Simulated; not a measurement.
# YbZn, a composed functional: a self-consistent calculation at fixed positions

Program: an electronic-structure code (development build), plane waves with its own PAW datasets. The cell is a known structure type with other elements put in, at an estimated volume. It was generated, and needn't be a real material.

## Input

Lengths are in Å, energies in eV and positions fractional. Keys for the starting density, mixing and convergence are left out.

```yaml
crystal:
  lattice:
    - [3.305795, 0.0, 0.0]
    - [0.0, 3.305795, 0.0]
    - [0.0, 0.0, 3.305795]
  atoms:
    - { symbol: Yb, position: [0.0, 0.0, 0.0] }
    - { symbol: Zn, position: [0.5, 0.5, 0.5] }
kpoints:
  mp_grid: { grid: [5, 5, 5], shift: [0.0, 0.0, 0.0] }
magnetization:
  spin_polarized: false
scf:
  occupations: { method: cold, width: 0.0188 }
  lower_state_search: "off"
hamiltonian:
  pseudopotentials: { kind: paw }
  xc: { exchange: { rpw86: 0.65, pbe: 0.35 }, correlation: lyp }
basis:
  ecutwfc: 420
```

## Result

- Free energy: -17167.7913 eV per cell, -8583.8957 eV per atom (its zero depends on the PAW datasets)
- Energy extrapolated to zero smearing: -17167.7912 eV per cell
- Valence electrons: 36
- k-points at the start of the run: 10
- Spin: not polarised

Electrons near each atom are the smooth valence density's integral over a sphere (radii in Å: Yb 1.40, Zn 1.40). The spheres may overlap, only waves up to 11 Å⁻¹ are summed, and the values aren't ionic charges.

| Atom | Electrons |
|---|---|
| Yb 1 | 22.23 |
| Zn 2 | 11.51 |

Long-wave Fourier components of the smooth valence density, as its integral over the cell times exp(-iG·r), in electrons:

| h k l | d, Å | Re | Im |
|---|---|---|---|
| 0 0 1 | 3.306 | 8.43 | 0.00 |
| 0 1 0 | 3.306 | 8.43 | 0.00 |
| 1 0 0 | 3.306 | 8.43 | 0.00 |
| 0 1 1 | 2.338 | 20.9 | 0.00 |
| 0 1 -1 | 2.338 | 20.9 | 0.00 |
| 1 0 1 | 2.338 | 20.9 | 0.00 |
| 1 0 -1 | 2.338 | 20.9 | 0.00 |
| 1 1 0 | 2.338 | 20.9 | 0.00 |
| 1 -1 0 | 2.338 | 20.9 | 0.00 |
| 1 1 1 | 1.909 | 5.31 | 0.00 |
| 1 1 -1 | 1.909 | 5.31 | 0.00 |
| 1 -1 1 | 1.909 | 5.31 | 0.00 |
| 1 -1 -1 | 1.909 | 5.31 | 0.00 |
| 0 0 2 | 1.653 | 14.6 | 0.00 |

This state isn't known to be the ground state.
